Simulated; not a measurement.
# P2Sr3O8, a composed functional: a self-consistent calculation at fixed positions

Program: an electronic-structure code (development build), plane waves with its own PAW datasets. The cell matches entry 1544727 of the Crystallography Open Database, at 1.037 times its volume per atom.

## Input

Lengths are in Å, energies in eV and positions fractional. Keys for the starting density, mixing and convergence are left out.

```yaml
crystal:
  lattice:
    - [5.455733, 0.0, 0.0]
    - [-2.727867, 4.72481, 0.0]
    - [-2.727867, 1.574937, 6.675305]
  atoms:
    - { symbol: P, position: [0.4065, 0.5935, 0.2195] }
    - { symbol: P, position: [0.5935, 0.4065, 0.7805] }
    - { symbol: Sr, position: [0.0, 0.0, 0.0] }
    - { symbol: Sr, position: [0.20653, 0.79347, 0.61959] }
    - { symbol: Sr, position: [0.79347, 0.20653, 0.38041] }
    - { symbol: O, position: [0.3296, 0.6704, 0.9888] }
    - { symbol: O, position: [0.6704, 0.3296, 0.0112] }
    - { symbol: O, position: [0.2766, 0.7234, 0.2987] }
    - { symbol: O, position: [0.2766, 0.2545, 0.2987] }
    - { symbol: O, position: [0.7455, 0.7234, 0.2987] }
    - { symbol: O, position: [0.7234, 0.2766, 0.7013] }
    - { symbol: O, position: [0.2545, 0.2766, 0.7013] }
    - { symbol: O, position: [0.7234, 0.7455, 0.7013] }
kpoints:
  mp_grid: { grid: [4, 4, 3], shift: [0.5, 0.5, 0.0] }
magnetization:
  spin_polarized: false
scf:
  occupations: { method: fermi_dirac }
  lower_state_search: "off"
hamiltonian:
  pseudopotentials: { kind: paw }
  xc: { exchange: pbe, correlation: lyp }
basis:
  ecutwfc: 420
```

## Result

- Free energy: -16707.0995 eV per cell, -1285.1615 eV per atom (its zero depends on the PAW datasets)
- Energy extrapolated to zero smearing: -16707.0995 eV per cell
- Valence electrons: 88
- k-points at the start of the run: 16
- Spin: not polarised

Electrons near each atom are the smooth valence density's integral over a sphere (radii in Å: P 1.39, Sr 1.40, O 0.95). The spheres may overlap, only waves up to 11 Å⁻¹ are summed, and the values aren't ionic charges.

| Atom | Electrons |
|---|---|
| P 1 | 9.38 |
| P 2 | 9.38 |
| Sr 3 | 8.01 |
| Sr 4 | 8.02 |
| Sr 5 | 8.02 |
| O 6 | 5.89 |
| O 7 | 5.89 |
| O 8 | 5.88 |
| O 9 | 5.88 |
| O 10 | 5.88 |
| O 11 | 5.88 |
| O 12 | 5.88 |
| O 13 | 5.88 |

Long-wave Fourier components of the smooth valence density, as its integral over the cell times exp(-iG·r), in electrons:

| h k l | d, Å | Re | Im |
|---|---|---|---|
| 0 0 1 | 6.675 | -1.16 | 0.00 |
| 1 0 0 | 4.599 | -3.53 | 0.00 |
| 0 1 0 | 4.599 | -3.53 | 0.00 |
| 1 -1 -1 | 4.599 | -3.53 | 0.00 |
| 0 1 1 | 4.273 | 2.81 | 0.00 |
| 1 0 -1 | 4.273 | 2.81 | 0.00 |
| 1 -1 0 | 4.273 | 2.81 | 0.00 |
| 0 1 -1 | 3.436 | -4.55 | 0.00 |
| 1 0 1 | 3.436 | -4.55 | 0.00 |
| 1 -1 -2 | 3.436 | -4.55 | 0.00 |
| 0 0 2 | 3.338 | -11.7 | 0.00 |
| 0 1 2 | 3.055 | 9.11 | 0.00 |
| 1 0 -2 | 3.055 | 9.11 | 0.00 |
| 1 -1 1 | 3.055 | 9.11 | 0.00 |

This state isn't known to be the ground state.
